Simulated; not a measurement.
# Br4Be2SrO6GeTe, BLYP: a self-consistent calculation at fixed positions

Program: an electronic-structure code (development build), plane waves with its own PAW datasets. The cell is a stack of two films. It was generated, and needn't be a real material.

## Input

Lengths are in Å, energies in eV and positions fractional. Keys for the starting density, mixing and convergence are left out.

```yaml
crystal:
  lattice:
    - [6.802426, -0.014686, 0.006161]
    - [-2.007472, 4.760358, 0.037935]
    - [0.008012, 0.073608, 8.995443]
  atoms:
    - { symbol: Br, position: [0.759247, 0.837911, 0.462909] }
    - { symbol: Br, position: [0.211039, 0.572619, 0.356875] }
    - { symbol: Br, position: [0.95997, 0.940671, 0.058973] }
    - { symbol: Br, position: [0.575265, 0.254663, 0.237668] }
    - { symbol: Be, position: [0.485856, 0.957633, 0.413477] }
    - { symbol: Be, position: [0.481187, 0.454838, 0.405825] }
    - { symbol: Sr, position: [0.626448, 0.806842, 0.777682] }
    - { symbol: O, position: [0.959766, 0.171394, 0.755752] }
    - { symbol: O, position: [0.05847, 0.71181, 0.662523] }
    - { symbol: O, position: [0.823568, 0.529668, 0.899965] }
    - { symbol: O, position: [0.188066, 0.894068, 0.906618] }
    - { symbol: O, position: [0.280227, 0.449697, 0.807415] }
    - { symbol: O, position: [0.435632, 0.086663, 0.657715] }
    - { symbol: Ge, position: [0.062013, 0.519237, 0.845051] }
    - { symbol: Te, position: [0.188532, 0.089174, 0.71688] }
kpoints:
  mp_grid: { grid: [3, 4, 2], shift: [0.0, 0.5, 0.5] }
magnetization:
  spin_polarized: false
scf:
  occupations: { method: fermi_dirac }
  lower_state_search: "off"
hamiltonian:
  pseudopotentials: { kind: paw }
  xc: blyp
basis:
  ecutwfc: 420
```

## Result

- Free energy: -29636.1824 eV per cell, -1975.7455 eV per atom (its zero depends on the PAW datasets)
- Energy extrapolated to zero smearing: -29636.1003 eV per cell
- Valence electrons: 108
- k-points at the start of the run: 12
- Spin: not polarised

Electrons near each atom are the smooth valence density's integral over a sphere (radii in Å: Br 1.40, Be 1.31, Sr 1.40, O 0.95, Ge 1.40, Te 1.40). The spheres may overlap, only waves up to 11 Å⁻¹ are summed, and the values aren't ionic charges.

| Atom | Electrons |
|---|---|
| Br 1 | 6.19 |
| Br 2 | 6.14 |
| Br 3 | 6.04 |
| Br 4 | 6.19 |
| Be 5 | 2.01 |
| Be 6 | 2.05 |
| Sr 7 | 8.11 |
| O 8 | 5.95 |
| O 9 | 5.82 |
| O 10 | 5.70 |
| O 11 | 5.77 |
| O 12 | 5.97 |
| O 13 | 5.80 |
| Ge 14 | 15.17 |
| Te 15 | 15.76 |

Long-wave Fourier components of the smooth valence density, as its integral over the cell times exp(-iG·r), in electrons:

| h k l | d, Å | Re | Im |
|---|---|---|---|
| 0 0 1 | 8.995 | 5.14 | 45.2 |
| 1 0 0 | 6.262 | 19.8 | -16.2 |
| 1 0 1 | 5.159 | 30.2 | 19.5 |
| 1 0 -1 | 5.120 | -3.91 | -18.0 |
| 1 -1 0 | 4.795 | 0.38 | -6.15 |
| 0 1 0 | 4.755 | 3.54 | 4.89 |
| 0 0 2 | 4.497 | -28.8 | 16.6 |
| 1 -1 -1 | 4.250 | -4.60 | -4.28 |
| 0 1 1 | 4.233 | -8.68 | 4.34 |
| 1 -1 1 | 4.213 | -2.42 | -1.56 |
| 0 1 -1 | 4.176 | -7.28 | -2.76 |
| 1 0 2 | 3.667 | -0.09 | 20.5 |
| 1 0 -2 | 3.639 | -1.76 | 6.38 |
| 1 -1 -2 | 3.298 | 11.5 | 5.98 |

This state isn't known to be the ground state.
